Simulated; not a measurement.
# Cu2Si2Yb, PBE: a self-consistent calculation at fixed positions

Program: an electronic-structure code (development build), plane waves with its own PAW datasets. The cell is a known structure type with other elements put in, then strained and with its atoms displaced. It was generated, and needn't be a real material.

## Input

Lengths are in Å, energies in eV and positions fractional. Keys for the starting density, mixing and convergence are left out.

```yaml
crystal:
  lattice:
    - [-0.016233, 4.066085, -0.016933]
    - [4.053096, -0.016233, 0.00966]
    - [2.006932, 2.045085, -4.828508]
  atoms:
    - { symbol: Cu, position: [0.758901, 0.275351, 0.518316] }
    - { symbol: Cu, position: [0.262157, 0.782296, 0.49074] }
    - { symbol: Si, position: [0.366134, 0.387127, 0.242657] }
    - { symbol: Si, position: [0.637068, 0.647765, 0.741912] }
    - { symbol: Yb, position: [0.986006, 0.002687, 0.010274] }
kpoints:
  mp_grid: { grid: [5, 5, 4], shift: [0.0, 0.0, 0.0] }
magnetization:
  spin_polarized: false
scf:
  occupations: { method: fermi_dirac }
  lower_state_search: "off"
hamiltonian:
  pseudopotentials: { kind: paw }
  xc: pbe
basis:
  ecutwfc: 420
```

## Result

- Free energy: -28319.2663 eV per cell, -5663.8533 eV per atom (its zero depends on the PAW datasets)
- Energy extrapolated to zero smearing: -28319.1917 eV per cell
- Valence electrons: 70
- k-points at the start of the run: 51
- Spin: not polarised

Electrons near each atom are the smooth valence density's integral over a sphere (radii in Å: Cu 1.40, Si 1.40, Yb 1.40). The spheres may overlap, only waves up to 11 Å⁻¹ are summed, and the values aren't ionic charges.

| Atom | Electrons |
|---|---|
| Cu 1 | 18.86 |
| Cu 2 | 18.84 |
| Si 3 | 3.58 |
| Si 4 | 3.64 |
| Yb 5 | 22.05 |

Long-wave Fourier components of the smooth valence density, as its integral over the cell times exp(-iG·r), in electrons:

| h k l | d, Å | Re | Im |
|---|---|---|---|
| 0 0 1 | 4.825 | -13.6 | -0.35 |
| 1 0 1 | 3.758 | 13.3 | 0.56 |
| 0 1 0 | 3.743 | 16.7 | -0.16 |
| 1 0 0 | 3.736 | 15.6 | 1.67 |
| 0 1 1 | 3.731 | 17.7 | -1.77 |
| 1 -1 0 | 2.882 | -10.6 | -1.42 |
| 1 1 1 | 2.859 | -9.60 | 7.75 |
| 1 0 2 | 2.533 | 19.7 | -1.07 |
| 0 1 -1 | 2.525 | 12.6 | 1.02 |
| 0 1 2 | 2.514 | 11.3 | -1.17 |
| 1 0 -1 | 2.512 | 17.8 | 2.07 |
| 1 -1 1 | 2.484 | 40.6 | 2.86 |
| 1 -1 -1 | 2.464 | 40.0 | 6.15 |
| 1 1 2 | 2.462 | 39.1 | -8.62 |

This state isn't known to be the ground state.
